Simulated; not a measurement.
# O6SbIn2, PBE: a self-consistent calculation at fixed positions

Program: an electronic-structure code (development build), plane waves with its own PAW datasets. The cell is a known structure type with other elements put in, at an estimated volume. It was generated, and needn't be a real material.

## Input

Lengths are in Å, energies in eV and positions fractional. Keys for the starting density, mixing and convergence are left out.

```yaml
crystal:
  lattice:
    - [0.0, 3.983364, 0.0]
    - [6.711244, -1.991682, 0.0]
    - [1.252003, 0.0, -4.960609]
  atoms:
    - { symbol: O, position: [0.4171, 0.8342, 0.8339] }
    - { symbol: O, position: [0.5829, 0.1658, 0.1661] }
    - { symbol: O, position: [0.6963, 0.3926, 0.5987] }
    - { symbol: O, position: [0.3037, 0.6074, 0.4013] }
    - { symbol: Sb, position: [0.5, 0.0, 0.5] }
    - { symbol: O, position: [0.9309, 0.8618, 0.3798] }
    - { symbol: O, position: [0.0691, 0.1382, 0.6202] }
    - { symbol: In, position: [0.80844, 0.61688, 0.24275] }
    - { symbol: In, position: [0.19156, 0.38312, 0.75725] }
kpoints:
  mp_grid: { grid: [5, 3, 4], shift: [0.0, 0.5, 0.5] }
magnetization:
  spin_polarized: false
scf:
  occupations: { method: fermi_dirac }
  lower_state_search: "off"
hamiltonian:
  pseudopotentials: { kind: paw }
  xc: pbe
basis:
  ecutwfc: 420
```

## Result

- Free energy: -21074.9255 eV per cell, -2341.6584 eV per atom (its zero depends on the PAW datasets)
- Energy extrapolated to zero smearing: -21074.8209 eV per cell
- Valence electrons: 77
- k-points at the start of the run: 30
- Spin: not polarised

Electrons near each atom are the smooth valence density's integral over a sphere (radii in Å: O 0.95, Sb 1.40, In 1.40). The spheres may overlap, only waves up to 11 Å⁻¹ are summed, and the values aren't ionic charges.

| Atom | Electrons |
|---|---|
| O 1 | 5.64 |
| O 2 | 5.64 |
| O 3 | 5.64 |
| O 4 | 5.64 |
| Sb 5 | 13.70 |
| O 6 | 5.61 |
| O 7 | 5.61 |
| In 8 | 11.71 |
| In 9 | 11.71 |

Long-wave Fourier components of the smooth valence density, as its integral over the cell times exp(-iG·r), in electrons:

| h k l | d, Å | Re | Im |
|---|---|---|---|
| 0 1 0 | 6.507 | 0.66 | 0.00 |
| 0 0 1 | 4.961 | -22.2 | 0.00 |
| 0 1 1 | 4.513 | 7.29 | 0.00 |
| 1 0 0 | 3.809 | -6.77 | 0.00 |
| 1 -1 0 | 3.809 | -6.77 | 0.00 |
| 0 1 -1 | 3.549 | -18.6 | 0.00 |
| 0 2 0 | 3.254 | 6.70 | 0.00 |
| 1 0 1 | 3.131 | 17.6 | 0.00 |
| 1 -1 -1 | 3.131 | 17.6 | 0.00 |
| 0 2 1 | 3.089 | -32.7 | 0.00 |
| 1 1 0 | 2.934 | -11.8 | 0.00 |
| 1 -2 0 | 2.934 | -11.8 | 0.00 |
| 1 0 -1 | 2.922 | -13.7 | 0.00 |
| 1 -1 1 | 2.922 | -13.7 | 0.00 |

This state isn't known to be the ground state.
